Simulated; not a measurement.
# Pb4Mg4Ba2, PBE: a self-consistent calculation at fixed positions

Program: an electronic-structure code (development build), plane waves with its own PAW datasets. The cell is strained, with displaced atoms. It was generated, and needn't be a real material.

## Input

Lengths are in Å, energies in eV and positions fractional. Keys for the starting density, mixing and convergence are left out.

```yaml
crystal:
  lattice:
    - [5.186942, 0.058503, 0.105065]
    - [0.058503, 5.113889, -0.125587]
    - [0.254467, -0.304171, 12.500746]
  atoms:
    - { symbol: Pb, position: [0.998912, 0.508626, 0.857253] }
    - { symbol: Pb, position: [0.493861, 0.00232, 0.132364] }
    - { symbol: Mg, position: [0.988622, 0.017232, 0.99617] }
    - { symbol: Mg, position: [0.49421, 0.49943, 0.001193] }
    - { symbol: Mg, position: [0.025093, 0.494212, 0.627058] }
    - { symbol: Mg, position: [0.502893, 0.994219, 0.365478] }
    - { symbol: Ba, position: [0.992234, 0.490592, 0.252851] }
    - { symbol: Ba, position: [0.51395, 0.977829, 0.746772] }
    - { symbol: Pb, position: [0.983967, 0.00661, 0.499992] }
    - { symbol: Pb, position: [0.505874, 0.488122, 0.500949] }
kpoints:
  mp_grid: { grid: [4, 4, 2], shift: [0.5, 0.5, 0.5] }
magnetization:
  spin_polarized: false
scf:
  occupations: { method: fermi_dirac, width: 0.1273 }
  lower_state_search: "off"
hamiltonian:
  pseudopotentials: { kind: paw }
  xc: pbe
basis:
  ecutwfc: 420
```

## Result

- Free energy: -67223.6122 eV per cell, -6722.3612 eV per atom (its zero depends on the PAW datasets)
- Energy extrapolated to zero smearing: -67223.5072 eV per cell
- Valence electrons: 116
- k-points at the start of the run: 16
- Spin: not polarised

Electrons near each atom are the smooth valence density's integral over a sphere (radii in Å: Pb 1.40, Mg 1.40, Ba 1.40). The spheres may overlap, only waves up to 11 Å⁻¹ are summed, and the values aren't ionic charges.

| Atom | Electrons |
|---|---|
| Pb 1 | 12.12 |
| Pb 2 | 12.13 |
| Mg 3 | 8.78 |
| Mg 4 | 8.78 |
| Mg 5 | 8.91 |
| Mg 6 | 8.87 |
| Ba 7 | 7.32 |
| Ba 8 | 7.32 |
| Pb 9 | 12.07 |
| Pb 10 | 12.08 |

Long-wave Fourier components of the smooth valence density, as its integral over the cell times exp(-iG·r), in electrons:

| h k l | d, Å | Re | Im |
|---|---|---|---|
| 0 0 1 | 12.482 | -3.57 | 0.50 |
| 0 0 2 | 6.241 | 21.8 | -0.18 |
| 1 0 0 | 5.183 | -0.14 | 1.18 |
| 0 1 0 | 5.108 | -0.07 | -1.28 |
| 1 0 1 | 4.858 | -0.27 | 16.0 |
| 0 1 -1 | 4.812 | 2.08 | 16.8 |
| 1 0 -1 | 4.718 | -1.14 | -17.1 |
| 0 1 1 | 4.648 | -0.55 | -15.7 |
| 0 0 3 | 4.160 | -7.39 | -0.21 |
| 1 0 2 | 4.071 | -2.45 | 5.47 |
| 0 1 -2 | 4.053 | 1.67 | 0.61 |
| 1 0 -2 | 3.908 | 1.27 | -3.26 |
| 0 1 2 | 3.860 | -0.66 | -5.21 |
| 1 1 0 | 3.683 | -9.17 | 1.18 |

This state isn't known to be the ground state.
